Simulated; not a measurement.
# C4B4Yb2, r2SCAN: a self-consistent calculation at fixed positions

Program: an electronic-structure code (development build), plane waves with its own PAW datasets. The cell is a known structure type with other elements put in, at an estimated volume. It was generated, and needn't be a real material.

## Input

Lengths are in Å, energies in eV and positions fractional. Keys for the starting density, mixing and convergence are left out.

```yaml
crystal:
  lattice:
    - [5.255622, 0.0, 0.0]
    - [0.0, 5.255622, 0.0]
    - [0.0, 0.0, 3.484727]
  atoms:
    - { symbol: C, position: [0.163, 0.663, 0.5] }
    - { symbol: C, position: [0.337, 0.163, 0.5] }
    - { symbol: C, position: [0.837, 0.337, 0.5] }
    - { symbol: C, position: [0.663, 0.837, 0.5] }
    - { symbol: B, position: [0.364, 0.864, 0.5] }
    - { symbol: B, position: [0.136, 0.364, 0.5] }
    - { symbol: B, position: [0.636, 0.136, 0.5] }
    - { symbol: B, position: [0.864, 0.636, 0.5] }
    - { symbol: Yb, position: [0.0, 0.0, 0.0] }
    - { symbol: Yb, position: [0.5, 0.5, 0.0] }
kpoints:
  mp_grid: { grid: [4, 4, 5], shift: [0.5, 0.5, 0.5] }
magnetization:
  spin_polarized: false
scf:
  occupations: { method: fermi_dirac }
  lower_state_search: standard
hamiltonian:
  pseudopotentials: { kind: paw }
  xc: r2scan
total_charge: -1
basis:
  ecutwfc: 500
```

## Result

- Free energy: -29235.1504 eV per cell, -2923.5150 eV per atom (its zero depends on the PAW datasets)
- Energy extrapolated to zero smearing: -29235.1108 eV per cell
- Valence electrons: 77
- k-points at the start of the run: 9
- Spin: not polarised

Electrons near each atom are the smooth valence density's integral over a sphere (radii in Å: C 1.06, B 1.15, Yb 1.40). The spheres may overlap, only waves up to 11 Å⁻¹ are summed, and the values aren't ionic charges.

| Atom | Electrons |
|---|---|
| C 1 | 4.49 |
| C 2 | 4.49 |
| C 3 | 4.49 |
| C 4 | 4.49 |
| B 5 | 4.05 |
| B 6 | 4.05 |
| B 7 | 4.05 |
| B 8 | 4.05 |
| Yb 9 | 22.37 |
| Yb 10 | 22.37 |

Long-wave Fourier components of the smooth valence density, as its integral over the cell times exp(-iG·r), in electrons:

| h k l | d, Å | Re | Im |
|---|---|---|---|
| 1 1 0 | 3.716 | 30.6 | 0.00 |
| 1 -1 0 | 3.716 | 30.6 | 0.00 |
| 0 0 1 | 3.485 | 17.9 | 0.00 |
| 0 2 0 | 2.628 | 25.5 | 0.00 |
| 2 0 0 | 2.628 | 25.5 | 0.00 |
| 1 1 1 | 2.542 | 33.5 | 0.00 |
| 1 1 -1 | 2.542 | 33.5 | 0.00 |
| 1 -1 1 | 2.542 | 33.5 | 0.00 |
| 1 -1 -1 | 2.542 | 33.5 | 0.00 |
| 1 2 0 | 2.350 | -2.84 | 0.00 |
| 1 -2 0 | 2.350 | 2.84 | 0.00 |
| 2 1 0 | 2.350 | 2.84 | 0.00 |
| 2 -1 0 | 2.350 | -2.84 | 0.00 |
| 0 2 1 | 2.098 | 28.2 | 0.00 |

This state isn't known to be the ground state.
